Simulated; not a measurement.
# Fe2F4, PBEsol +U: a self-consistent calculation at fixed positions

Program: an electronic-structure code (development build), plane waves with its own PAW datasets. The cell is a known structure type with other elements put in, at an estimated volume. It was generated, and needn't be a real material.

## Input

Lengths are in Å, energies in eV and positions fractional. Keys for the starting density, mixing and convergence are left out.

```yaml
crystal:
  lattice:
    - [4.88331756, 0.0, 0.0]
    - [0.0, 4.88331756, 0.0]
    - [0.0, 0.0, 3.21005699]
  atoms:
    - { symbol: Fe, position: [0.0, 0.0, 0.0], spin: 4.0 }
    - { symbol: Fe, position: [0.5, 0.5, 0.5], spin: -4.0 }
    - { symbol: F, position: [0.304, 0.304, 0.0] }
    - { symbol: F, position: [0.696, 0.696, 0.0] }
    - { symbol: F, position: [0.804, 0.196, 0.5] }
    - { symbol: F, position: [0.196, 0.804, 0.5] }
kpoints:
  mp_grid: { grid: [4, 4, 6], shift: [0.0, 0.0, 0.0] }
magnetization:
  spin_polarized: true
scf:
  occupations: { method: fermi_dirac }
hamiltonian:
  pseudopotentials: { kind: paw }
  xc: pbesol
  hubbard:
    sites: [{ species: Fe, l: d, u_eff: 4.9 }]
    projectors: all-electron-ortho-atomic
basis:
  ecutwfc: 420
```

## Result

- Free energy: -12097.7249 eV per cell, -2016.2875 eV per atom (its zero depends on the PAW datasets)
- Energy extrapolated to zero smearing: -12097.7249 eV per cell
- Valence electrons: 60
- k-points at the start of the run: 28
- Spin: collinear
- Total spin moment of the cell: about 0.0 μB

Electrons near each atom are the smooth valence density's integral over a sphere (radii in Å: Fe 1.40, F 0.96). The spheres may overlap, only waves up to 11 Å⁻¹ are summed, and the values aren't ionic charges. The spin moments are the program's own, from other spheres that don't overlap.

| Atom | Electrons | Spin moment, μB |
|---|---|---|
| Fe 1 | 15.22 | 3.49 |
| Fe 2 | 15.22 | -3.49 |
| F 3 | 6.72 | -0.01 |
| F 4 | 6.72 | -0.01 |
| F 5 | 6.72 | 0.01 |
| F 6 | 6.72 | 0.01 |

Long-wave Fourier components of the smooth valence density, as its integral over the cell times exp(-iG·r), in electrons:

| h k l | d, Å | Re | Im |
|---|---|---|---|
| 1 1 0 | 3.453 | 26.6 | 0.00 |
| 1 -1 0 | 3.453 | 26.6 | 0.00 |
| 0 1 1 | 2.682 | 14.3 | 0.00 |
| 0 1 -1 | 2.682 | 14.3 | 0.00 |
| 1 0 1 | 2.682 | 14.3 | 0.00 |
| 1 0 -1 | 2.682 | 14.3 | 0.00 |
| 0 2 0 | 2.442 | 5.07 | 0.00 |
| 2 0 0 | 2.442 | 5.07 | 0.00 |
| 1 1 1 | 2.351 | -16.4 | 0.00 |
| 1 1 -1 | 2.351 | -16.4 | 0.00 |
| 1 -1 1 | 2.351 | 16.4 | 0.00 |
| 1 -1 -1 | 2.351 | 16.4 | 0.00 |
| 1 2 0 | 2.184 | 10.5 | 0.00 |
| 1 -2 0 | 2.184 | -10.5 | 0.00 |

This state isn't known to be the ground state.
